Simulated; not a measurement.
# Cu2N2, PBE +U: a self-consistent calculation at fixed positions

Program: an electronic-structure code (development build), plane waves with its own PAW datasets. The cell is a known structure type with other elements put in, at an estimated volume. It was generated, and needn't be a real material.

## Input

Lengths are in Å, energies in eV and positions fractional. Keys for the starting density, mixing and convergence are left out.

```yaml
crystal:
  lattice:
    - [4.18154247, 2.09077124, 2.09077124]
    - [2.09077124, 4.18154247, 2.09077124]
    - [2.09077124, 2.09077124, 4.18154247]
  atoms:
    - { symbol: Cu, position: [0.0, 0.0, 0.0], spin: 2.0 }
    - { symbol: Cu, position: [0.5, 0.5, 0.5], spin: 2.0 }
    - { symbol: "N", position: [0.25, 0.25, 0.25] }
    - { symbol: "N", position: [0.75, 0.75, 0.75] }
kpoints:
  mp_grid: { grid: [7, 7, 7], shift: [0.5, 0.5, 0.5] }
magnetization:
  spin_polarized: true
scf:
  occupations: { method: fermi_dirac }
hamiltonian:
  pseudopotentials: { kind: paw }
  xc: pbe
  hubbard:
    projectors: all-electron-ortho-atomic
    sites: [{ species: Cu, l: d, u_eff: 2.63 }]
basis:
  ecutwfc: 420
```

## Result

- Free energy: -14012.7925 eV per cell, -3503.1981 eV per atom (its zero depends on the PAW datasets)
- Energy extrapolated to zero smearing: -14012.7572 eV per cell
- Valence electrons: 48
- k-points at the start of the run: 44
- Spin: collinear, with every site's spin moment under 0.01 μB

Electrons near each atom are the smooth valence density's integral over a sphere (radii in Å: Cu 1.40, N 1.02). The spheres may overlap, only waves up to 11 Å⁻¹ are summed, and the values aren't ionic charges.

| Atom | Electrons |
|---|---|
| Cu 1 | 19.04 |
| Cu 2 | 19.04 |
| N 3 | 4.72 |
| N 4 | 4.72 |

Long-wave Fourier components of the smooth valence density, as its integral over the cell times exp(-iG·r), in electrons:

| h k l | d, Å | Re | Im |
|---|---|---|---|
| 2 2 2 | 2.414 | 20.5 | 0.00 |
| 1 0 1 | 2.414 | 20.5 | 0.00 |
| 1 1 0 | 2.414 | 20.5 | 0.00 |
| 0 1 1 | 2.414 | 20.5 | 0.00 |
| 2 1 1 | 2.091 | 27.8 | 0.00 |
| 1 2 1 | 2.091 | 27.8 | 0.00 |
| 1 1 2 | 2.091 | 27.8 | 0.00 |
| 3 3 2 | 1.478 | 18.8 | 0.00 |
| 3 2 3 | 1.478 | 18.8 | 0.00 |
| 2 3 3 | 1.478 | 18.8 | 0.00 |
| 1 -1 0 | 1.478 | 18.8 | 0.00 |
| 0 1 -1 | 1.478 | 18.8 | 0.00 |
| 1 0 -1 | 1.478 | 18.8 | 0.00 |
| 3 4 3 | 1.261 | 12.4 | 0.00 |

This state isn't known to be the ground state.
